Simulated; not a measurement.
# Lu2B2Pd6, PBEsol +U: a self-consistent calculation at fixed positions

Program: an electronic-structure code (development build), plane waves with its own PAW datasets. The cell is a known structure type with other elements put in, at an estimated volume. It was generated, and needn't be a real material.

## Input

Lengths are in Å, energies in eV and positions fractional. Keys for the starting density, mixing and convergence are left out.

```yaml
crystal:
  lattice:
    - [4.157826, 0.0, 4.157826]
    - [0.0, 4.157826, 0.0]
    - [4.157826, 0.0, -4.157826]
  atoms:
    - { symbol: Lu, position: [0.0, 0.0, 0.0] }
    - { symbol: Lu, position: [0.5, 0.0, 0.5] }
    - { symbol: B, position: [0.0, 0.5, 0.5] }
    - { symbol: B, position: [0.5, 0.5, 0.0] }
    - { symbol: Pd, position: [0.25, 0.5, 0.75] }
    - { symbol: Pd, position: [0.75, 0.5, 0.25] }
    - { symbol: Pd, position: [0.0, 0.0, 0.5] }
    - { symbol: Pd, position: [0.5, 0.0, 0.0] }
    - { symbol: Pd, position: [0.25, 0.5, 0.25] }
    - { symbol: Pd, position: [0.75, 0.5, 0.75] }
kpoints:
  mp_grid: { grid: [3, 4, 3], shift: [0.0, 0.5, 0.0] }
magnetization:
  spin_polarized: true
  magnetic_field: -22.29
scf:
  occupations: { method: fermi_dirac }
hamiltonian:
  pseudopotentials: { kind: paw }
  xc: pbesol
  hubbard:
    projectors: all-electron-ortho-atomic
    sites: [{ species: Pd, l: d, u: 3.93, j: 0.58 }]
basis:
  ecutwfc: 420
```

## Result

- Free energy: -70967.5419 eV per cell, -7096.7542 eV per atom (its zero depends on the PAW datasets)
- Energy extrapolated to zero smearing: -70967.4510 eV per cell
- Valence electrons: 164
- k-points at the start of the run: 6
- Spin: collinear, with every site's spin moment under 0.01 μB

Electrons near each atom are the smooth valence density's integral over a sphere (radii in Å: Lu 1.40, B 1.15, Pd 1.40). The spheres may overlap, only waves up to 11 Å⁻¹ are summed, and the values aren't ionic charges.

| Atom | Electrons |
|---|---|
| Lu 1 | 22.83 |
| Lu 2 | 22.83 |
| B 3 | 3.34 |
| B 4 | 3.34 |
| Pd 5 | 17.72 |
| Pd 6 | 17.72 |
| Pd 7 | 17.72 |
| Pd 8 | 17.72 |
| Pd 9 | 17.72 |
| Pd 10 | 17.72 |

Long-wave Fourier components of the smooth valence density, as its integral over the cell times exp(-iG·r), in electrons:

| h k l | d, Å | Re | Im |
|---|---|---|---|
| 0 1 0 | 4.158 | 7.61 | 0.00 |
| 1 0 1 | 4.158 | 7.64 | 0.00 |
| 1 0 -1 | 4.158 | 7.64 | 0.00 |
| 0 0 2 | 2.940 | 13.4 | 0.00 |
| 1 1 1 | 2.940 | 13.4 | 0.00 |
| 1 1 -1 | 2.940 | 13.4 | 0.00 |
| 1 -1 1 | 2.940 | 13.4 | 0.00 |
| 1 -1 -1 | 2.940 | 13.4 | 0.00 |
| 2 0 0 | 2.940 | 13.4 | 0.00 |
| 0 1 2 | 2.401 | 84.2 | 0.00 |
| 0 1 -2 | 2.401 | 84.2 | 0.00 |
| 2 1 0 | 2.401 | 84.2 | 0.00 |
| 2 -1 0 | 2.401 | 84.2 | 0.00 |
| 0 2 0 | 2.079 | 74.0 | 0.00 |

This state isn't known to be the ground state.
